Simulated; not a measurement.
# O6Ti2B2, LDA +U: a self-consistent calculation at fixed positions

Program: an electronic-structure code (development build), plane waves with its own PAW datasets. The cell matches entry 8103469 of the Crystallography Open Database, at 1.030 times its volume per atom.

## Input

Lengths are in Å, energies in eV and positions fractional. Keys for the starting density, mixing and convergence are left out.

```yaml
crystal:
  lattice:
    - [2.359087, 4.086058, 0.0]
    - [-2.359087, 4.086058, 0.0]
    - [0.0, -2.724035, 5.032056]
  atoms:
    - { symbol: O, position: [0.95163, 0.25, 0.75] }
    - { symbol: O, position: [0.54837, 0.95163, 0.75] }
    - { symbol: O, position: [0.25, 0.54837, 0.75] }
    - { symbol: O, position: [0.04837, 0.75, 0.25] }
    - { symbol: O, position: [0.45163, 0.04837, 0.25] }
    - { symbol: O, position: [0.75, 0.45163, 0.25] }
    - { symbol: Ti, position: [0.0, 0.0, 0.0], spin: 1.0 }
    - { symbol: Ti, position: [0.5, 0.5, 0.5], spin: 1.0 }
    - { symbol: B, position: [0.25, 0.25, 0.75] }
    - { symbol: B, position: [0.75, 0.75, 0.25] }
kpoints:
  mp_grid: { grid: [5, 5, 4], shift: [0.0, 0.0, 0.5] }
magnetization:
  spin_polarized: true
scf:
  occupations: { method: fermi_dirac }
hamiltonian:
  pseudopotentials: { kind: paw }
  xc: lda
  hubbard:
    projectors: all-electron-ortho-atomic
    sites:
      - { species: Ti, l: d, u_eff: 5.15 }
      - { species: O, l: p, u_eff: 0.0 }
    v: [{ species: [Ti, O], l: [d, p], v: 1.53, r_cut: 2.501 }]
basis:
  ecutwfc: 420
```

## Result

- Free energy: -8539.4872 eV per cell, -853.9487 eV per atom (its zero depends on the PAW datasets)
- Energy extrapolated to zero smearing: -8539.4872 eV per cell
- Valence electrons: 66
- k-points at the start of the run: 50 (the crystal's symmetry wasn't imposed)
- Spin: collinear
- Total spin moment of the cell: about 2.0 μB

Electrons near each atom are the smooth valence density's integral over a sphere (radii in Å: O 0.95, Ti 1.40, B 1.15). The spheres may overlap, only waves up to 11 Å⁻¹ are summed, and the values aren't ionic charges. The spin moments are the program's own, from other spheres that don't overlap.

| Atom | Electrons | Spin moment, μB |
|---|---|---|
| O 1 | 5.86 | -0.01 |
| O 2 | 5.86 | -0.01 |
| O 3 | 5.86 | -0.01 |
| O 4 | 5.86 | -0.01 |
| O 5 | 5.86 | -0.01 |
| O 6 | 5.86 | -0.01 |
| Ti 7 | 11.17 | 0.74 |
| Ti 8 | 11.17 | 0.74 |
| B 9 | 4.93 | 0.01 |
| B 10 | 4.93 | 0.01 |

Long-wave Fourier components of the smooth valence density, as its integral over the cell times exp(-iG·r), in electrons:

| h k l | d, Å | Re | Im |
|---|---|---|---|
| 1 0 0 | 3.944 | -0.04 | 0.00 |
| 1 1 -1 | 3.944 | 0.04 | 0.00 |
| 1 1 0 | 3.593 | 9.33 | 0.00 |
| 0 1 -1 | 3.593 | 9.27 | 0.00 |
| 1 0 -1 | 3.593 | 9.33 | 0.00 |
| 0 1 1 | 2.772 | 18.9 | 0.00 |
| 1 0 1 | 2.772 | 18.9 | 0.00 |
| 1 1 -2 | 2.772 | 18.9 | 0.00 |
| 0 0 2 | 2.516 | -12.9 | 0.00 |
| 1 1 1 | 2.428 | -0.19 | 0.00 |
| 1 0 -2 | 2.428 | 0.19 | 0.00 |
| 1 -1 0 | 2.359 | 2.44 | 0.00 |
| 1 2 -1 | 2.359 | 2.44 | 0.00 |
| 2 1 -1 | 2.359 | 2.51 | 0.00 |

This state isn't known to be the ground state.
